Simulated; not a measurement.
# RuSr2H6, r2SCAN: a self-consistent calculation at fixed positions

Program: an electronic-structure code (development build), plane waves with its own PAW datasets. The cell matches entry 1541263 of the Crystallography Open Database, at 1.019 times its volume per atom.

## Input

Lengths are in Å, energies in eV and positions fractional. Keys for the starting density, mixing and convergence are left out.

```yaml
crystal:
  lattice:
    - [0.0, 3.823485, 3.823485]
    - [3.823485, 0.0, 3.823485]
    - [3.823485, 3.823485, 0.0]
  atoms:
    - { symbol: Ru, position: [0.0, 0.0, 0.0] }
    - { symbol: Sr, position: [0.25, 0.25, 0.25] }
    - { symbol: Sr, position: [0.75, 0.75, 0.75] }
    - { symbol: H, position: [0.777, 0.223, 0.223] }
    - { symbol: H, position: [0.223, 0.777, 0.223] }
    - { symbol: H, position: [0.223, 0.777, 0.777] }
    - { symbol: H, position: [0.777, 0.223, 0.777] }
    - { symbol: H, position: [0.223, 0.223, 0.777] }
    - { symbol: H, position: [0.777, 0.777, 0.223] }
kpoints:
  mp_grid: { grid: [4, 4, 4], shift: [0.0, 0.0, 0.0] }
magnetization:
  spin_polarized: false
scf:
  occupations: { method: fermi_dirac }
  lower_state_search: "off"
hamiltonian:
  pseudopotentials: { kind: paw }
  xc: r2scan
basis:
  ecutwfc: 500
```

## Result

- Free energy: -13102.9137 eV per cell, -1455.8793 eV per atom (its zero depends on the PAW datasets)
- Energy extrapolated to zero smearing: -13102.9137 eV per cell
- Valence electrons: 42
- k-points at the start of the run: 8
- Spin: not polarised

Electrons near each atom are the smooth valence density's integral over a sphere (radii in Å: Ru 1.40, Sr 1.40, H 0.66). The spheres may overlap, only waves up to 11 Å⁻¹ are summed, and the values aren't ionic charges.

| Atom | Electrons |
|---|---|
| Ru 1 | 15.69 |
| Sr 2 | 8.01 |
| Sr 3 | 8.01 |
| H 4 | 0.70 |
| H 5 | 0.70 |
| H 6 | 0.70 |
| H 7 | 0.70 |
| H 8 | 0.70 |
| H 9 | 0.70 |

Long-wave Fourier components of the smooth valence density, as its integral over the cell times exp(-iG·r), in electrons:

| h k l | d, Å | Re | Im |
|---|---|---|---|
| 0 0 1 | 4.415 | 13.5 | 0.00 |
| 0 1 0 | 4.415 | 13.5 | 0.00 |
| 1 0 0 | 4.415 | 13.5 | 0.00 |
| 1 1 1 | 4.415 | 13.5 | 0.00 |
| 0 1 1 | 3.824 | 1.63 | 0.00 |
| 1 0 1 | 3.824 | 1.63 | 0.00 |
| 1 1 0 | 3.824 | 1.63 | 0.00 |
| 1 2 1 | 2.704 | 15.6 | 0.00 |
| 2 1 1 | 2.704 | 15.6 | 0.00 |
| 0 1 -1 | 2.704 | 15.6 | 0.00 |
| 1 0 -1 | 2.704 | 15.6 | 0.00 |
| 1 1 2 | 2.704 | 15.6 | 0.00 |
| 1 -1 0 | 2.704 | 15.6 | 0.00 |
| 0 1 2 | 2.306 | 6.81 | 0.00 |

This state isn't known to be the ground state.
